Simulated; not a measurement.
# Nd3ErS8Cu4, r2SCAN +U: a self-consistent calculation at fixed positions

Program: an electronic-structure code (development build), plane waves with its own PAW datasets. The cell is a crystal's, with a point defect. It was generated, and needn't be a real material.

## Input

Lengths are in Å, energies in eV and positions fractional. Keys for the starting density, mixing and convergence are left out.

```yaml
crystal:
  lattice:
    - [6.389406, 0.040059, 0.004783]
    - [0.044087, 6.991659, -0.02208]
    - [-0.988418, -0.027005, 6.625215]
  atoms:
    - { symbol: Nd, position: [0.807275, 0.051666, 0.192814] }
    - { symbol: Nd, position: [0.178489, 0.546459, 0.277867] }
    - { symbol: Er, position: [0.189261, 0.957314, 0.796912] }
    - { symbol: Nd, position: [0.807181, 0.433422, 0.694275] }
    - { symbol: S, position: [0.405934, 0.599669, 0.727334] }
    - { symbol: S, position: [0.602444, 0.127536, 0.777093] }
    - { symbol: S, position: [0.582928, 0.388888, 0.270414] }
    - { symbol: S, position: [0.428548, 0.870915, 0.215823] }
    - { symbol: Cu, position: [0.414694, 0.158538, 0.432514] }
    - { symbol: Cu, position: [0.584813, 0.666842, 0.065886] }
    - { symbol: Cu, position: [0.590646, 0.84798, 0.541644] }
    - { symbol: Cu, position: [0.423436, 0.343301, 0.940008] }
    - { symbol: S, position: [0.075407, 0.227374, 0.492565] }
    - { symbol: S, position: [0.926863, 0.734571, 0.996737] }
    - { symbol: S, position: [0.911834, 0.782165, 0.503866] }
    - { symbol: S, position: [0.084226, 0.268772, 0.006693] }
kpoints:
  mp_grid: { grid: [3, 3, 3], shift: [0.5, 0.5, 0.5] }
magnetization:
  spin_polarized: false
scf:
  occupations: { method: methfessel_paxton, width: 0.042 }
hamiltonian:
  pseudopotentials: { kind: paw }
  xc: r2scan
  hubbard:
    projectors: all-electron-ortho-atomic
    sites:
      - { species: Cu, l: d, u_eff: 6.49 }
      - { species: Er, l: f, u_eff: 5.06 }
      - { species: Nd, l: f, u_eff: 6.38 }
basis:
  ecutwfc: 500
```

## Result

- Free energy: -67907.8498 eV per cell, -4244.2406 eV per atom (its zero depends on the PAW datasets)
- Energy extrapolated to zero smearing: -67907.8507 eV per cell
- Valence electrons: 188
- k-points at the start of the run: 14
- Spin: not polarised

Electrons near each atom are the smooth valence density's integral over a sphere (radii in Å: Nd 1.40, Er 1.40, S 1.32, Cu 1.40). The spheres may overlap, only waves up to 11 Å⁻¹ are summed, and the values aren't ionic charges.

| Atom | Electrons |
|---|---|
| Nd 1 | 11.55 |
| Nd 2 | 11.55 |
| Er 3 | 19.99 |
| Nd 4 | 11.52 |
| S 5 | 5.45 |
| S 6 | 5.54 |
| S 7 | 5.54 |
| S 8 | 5.67 |
| Cu 9 | 18.76 |
| Cu 10 | 19.03 |
| Cu 11 | 18.87 |
| Cu 12 | 18.97 |
| S 13 | 5.55 |
| S 14 | 5.54 |
| S 15 | 5.56 |
| S 16 | 5.57 |

Eigenvalues of the Hubbard occupation matrices (for one spin):

- Nd 1 4f: 0.01 0.01 0.01 0.01 0.02 0.59 0.99
- Nd 2 4f: 0.01 0.01 0.01 0.01 0.01 0.59 0.99
- Er 3 4f: 0.00 0.86 0.99 1.00 1.00 1.00 1.00
- Nd 4 4f: 0.01 0.01 0.01 0.01 0.02 0.59 0.99
- Cu 9 3d: 0.98 0.98 0.99 0.99 0.99
- Cu 10 3d: 0.97 0.98 0.99 0.99 0.99
- Cu 11 3d: 0.97 0.98 0.99 0.99 0.99
- Cu 12 3d: 0.97 0.98 0.99 0.99 0.99

Long-wave Fourier components of the smooth valence density, as its integral over the cell times exp(-iG·r), in electrons:

| h k l | d, Å | Re | Im |
|---|---|---|---|
| 0 1 0 | 6.991 | 9.27 | 0.06 |
| 0 0 1 | 6.626 | 3.82 | 4.04 |
| 1 0 0 | 6.320 | -40.4 | -5.22 |
| 1 0 -1 | 4.950 | -6.95 | -9.40 |
| 0 1 -1 | 4.824 | -22.5 | -6.05 |
| 0 1 1 | 4.794 | -20.5 | 8.63 |
| 1 1 0 | 4.715 | -14.2 | -4.77 |
| 1 -1 0 | 4.662 | 20.5 | -6.53 |
| 1 0 1 | 4.271 | 8.22 | 1.25 |
| 1 1 -1 | 4.066 | 9.87 | -10.7 |
| 1 -1 -1 | 4.014 | 0.50 | -2.85 |
| 1 1 1 | 3.651 | 49.7 | 9.18 |
| 1 -1 1 | 3.639 | 51.8 | -1.07 |
| 0 2 0 | 3.496 | -5.61 | 6.97 |

This state isn't known to be the ground state.
